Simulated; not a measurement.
# C8Li6, r2SCAN: a self-consistent calculation at fixed positions

Program: an electronic-structure code (development build), plane waves with its own PAW datasets. The cell is a known structure type with other elements put in, then strained and with its atoms displaced. It was generated, and needn't be a real material.

## Input

Lengths are in Å, energies in eV and positions fractional. Keys for the starting density, mixing and convergence are left out.

```yaml
crystal:
  lattice:
    - [-3.133006, 3.096726, 3.143241]
    - [3.120952, -3.100751, 3.135211]
    - [3.143806, 3.111551, -3.147266]
  atoms:
    - { symbol: C, position: [0.193174, 0.155233, 0.161512] }
    - { symbol: C, position: [0.835443, 0.506543, 0.013629] }
    - { symbol: C, position: [0.521529, 0.019282, 0.320248] }
    - { symbol: C, position: [0.992812, 0.819341, 0.447058] }
    - { symbol: C, position: [0.371781, 0.502131, 0.002145] }
    - { symbol: C, position: [0.63724, 0.648583, 0.633128] }
    - { symbol: C, position: [0.966022, 0.329018, 0.518285] }
    - { symbol: C, position: [0.487019, 0.021732, 0.839326] }
    - { symbol: Li, position: [0.221382, 0.609834, 0.342193] }
    - { symbol: Li, position: [0.405888, 0.238822, 0.640629] }
    - { symbol: Li, position: [0.696842, 0.85169, 0.072541] }
    - { symbol: Li, position: [0.13483, 0.776391, 0.898282] }
    - { symbol: Li, position: [0.610653, 0.364005, 0.231363] }
    - { symbol: Li, position: [0.885846, 0.139635, 0.752704] }
kpoints:
  mp_grid: { grid: [4, 4, 4], shift: [0.0, 0.0, 0.0] }
magnetization:
  spin_polarized: false
scf:
  occupations: { method: fermi_dirac }
  lower_state_search: "off"
hamiltonian:
  pseudopotentials: { kind: paw }
  xc: r2scan
basis:
  ecutwfc: 500
```

## Result

- Free energy: -3216.0059 eV per cell, -229.7147 eV per atom (its zero depends on the PAW datasets)
- Energy extrapolated to zero smearing: -3215.9535 eV per cell
- Valence electrons: 50
- k-points at the start of the run: 36
- Spin: not polarised

Electrons near each atom are the smooth valence density's integral over a sphere (radii in Å: C 1.06, Li 1.40). The spheres may overlap, only waves up to 11 Å⁻¹ are summed, and the values aren't ionic charges.

| Atom | Electrons |
|---|---|
| C 1 | 3.27 |
| C 2 | 3.34 |
| C 3 | 3.34 |
| C 4 | 3.25 |
| C 5 | 3.27 |
| C 6 | 3.20 |
| C 7 | 3.24 |
| C 8 | 3.29 |
| Li 9 | 3.68 |
| Li 10 | 3.94 |
| Li 11 | 3.95 |
| Li 12 | 3.77 |
| Li 13 | 4.33 |
| Li 14 | 3.63 |

Long-wave Fourier components of the smooth valence density, as its integral over the cell times exp(-iG·r), in electrons:

| h k l | d, Å | Re | Im |
|---|---|---|---|
| 1 0 -1 | 4.443 | -1.12 | -0.83 |
| 0 1 0 | 4.426 | -0.21 | -0.84 |
| 0 0 1 | 4.417 | 1.60 | -1.21 |
| 0 1 -1 | 4.417 | -0.94 | 0.14 |
| 1 0 0 | 4.412 | -2.29 | 0.71 |
| 1 -1 0 | 4.402 | -0.75 | -2.35 |
| 1 1 -1 | 3.139 | -2.09 | -0.96 |
| 1 -1 -1 | 3.132 | 1.63 | -0.65 |
| 1 -1 1 | 3.104 | -0.43 | -0.19 |
| 1 1 -2 | 2.563 | 4.13 | -3.57 |
| 1 0 -2 | 2.561 | 1.30 | -1.34 |
| 2 0 -1 | 2.558 | -0.54 | -2.60 |
| 1 1 0 | 2.554 | -1.58 | 1.31 |
| 2 -1 -1 | 2.554 | 3.29 | 1.10 |

This state isn't known to be the ground state.
